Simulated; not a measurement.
# S4Na4Co4, BLYP: a self-consistent calculation at fixed positions

Program: an electronic-structure code (development build), plane waves with its own PAW datasets. The cell is a known structure type with other elements put in, at an estimated volume. It was generated, and needn't be a real material.

## Input

Lengths are in Å, energies in eV and positions fractional. Keys for the starting density, mixing and convergence are left out.

```yaml
crystal:
  lattice:
    - [0.0, 0.0, 5.03275672]
    - [4.77950221, -4.77950221, 2.51637786]
    - [4.77950221, 4.77950221, -2.51637786]
  atoms:
    - { symbol: S, position: [0.75, 0.18, 0.18] }
    - { symbol: S, position: [0.07, 0.18, 0.82] }
    - { symbol: S, position: [0.75, 0.82, 0.82] }
    - { symbol: S, position: [0.43, 0.82, 0.18] }
    - { symbol: Na, position: [0.25, 0.18, 0.18] }
    - { symbol: Na, position: [0.57, 0.18, 0.82] }
    - { symbol: Na, position: [0.25, 0.82, 0.82] }
    - { symbol: Na, position: [0.93, 0.82, 0.18] }
    - { symbol: Co, position: [0.897, 0.203, 0.497] }
    - { symbol: Co, position: [0.9, 0.497, 0.797] }
    - { symbol: Co, position: [0.603, 0.797, 0.503] }
    - { symbol: Co, position: [0.6, 0.503, 0.203] }
kpoints:
  mp_grid: { grid: [4, 3, 3], shift: [0.5, 0.0, 0.0] }
magnetization:
  spin_polarized: false
scf:
  occupations: { method: fermi_dirac }
  lower_state_search: "off"
hamiltonian:
  pseudopotentials: { kind: paw }
  xc: blyp
basis:
  ecutwfc: 420
```

## Result

- Free energy: -30122.0891 eV per cell, -2510.1741 eV per atom (its zero depends on the PAW datasets)
- Energy extrapolated to zero smearing: -30121.7151 eV per cell
- Valence electrons: 128
- k-points at the start of the run: 18
- Spin: not polarised

Electrons near each atom are the smooth valence density's integral over a sphere (radii in Å: S 1.32, Na 1.40, Co 1.39). The spheres may overlap, only waves up to 11 Å⁻¹ are summed, and the values aren't ionic charges.

| Atom | Electrons |
|---|---|
| S 1 | 5.64 |
| S 2 | 5.64 |
| S 3 | 5.64 |
| S 4 | 5.64 |
| Na 5 | 8.63 |
| Na 6 | 8.63 |
| Na 7 | 8.63 |
| Na 8 | 8.63 |
| Co 9 | 16.58 |
| Co 10 | 16.58 |
| Co 11 | 16.58 |
| Co 12 | 16.58 |

Long-wave Fourier components of the smooth valence density, as its integral over the cell times exp(-iG·r), in electrons:

| h k l | d, Å | Re | Im |
|---|---|---|---|
| 0 0 1 | 6.759 | 0.38 | 0.00 |
| 0 1 0 | 6.759 | 0.38 | 0.00 |
| 0 1 1 | 4.779 | -8.49 | 0.00 |
| 0 1 -1 | 4.779 | -8.49 | 0.00 |
| 1 0 -1 | 4.453 | 0.00 | -31.0 |
| 1 1 0 | 4.453 | 0.00 | -31.0 |
| 1 1 -1 | 4.453 | 0.00 | 31.0 |
| 1 0 0 | 4.453 | 0.00 | 31.0 |
| 0 0 2 | 3.380 | -21.3 | 0.00 |
| 0 2 0 | 3.380 | -21.3 | 0.00 |
| 1 0 -2 | 3.258 | 0.00 | -1.43 |
| 1 1 -2 | 3.258 | 0.00 | 0.40 |
| 1 2 0 | 3.258 | 0.00 | -0.40 |
| 1 2 -1 | 3.258 | 0.00 | 1.43 |

This state isn't known to be the ground state.
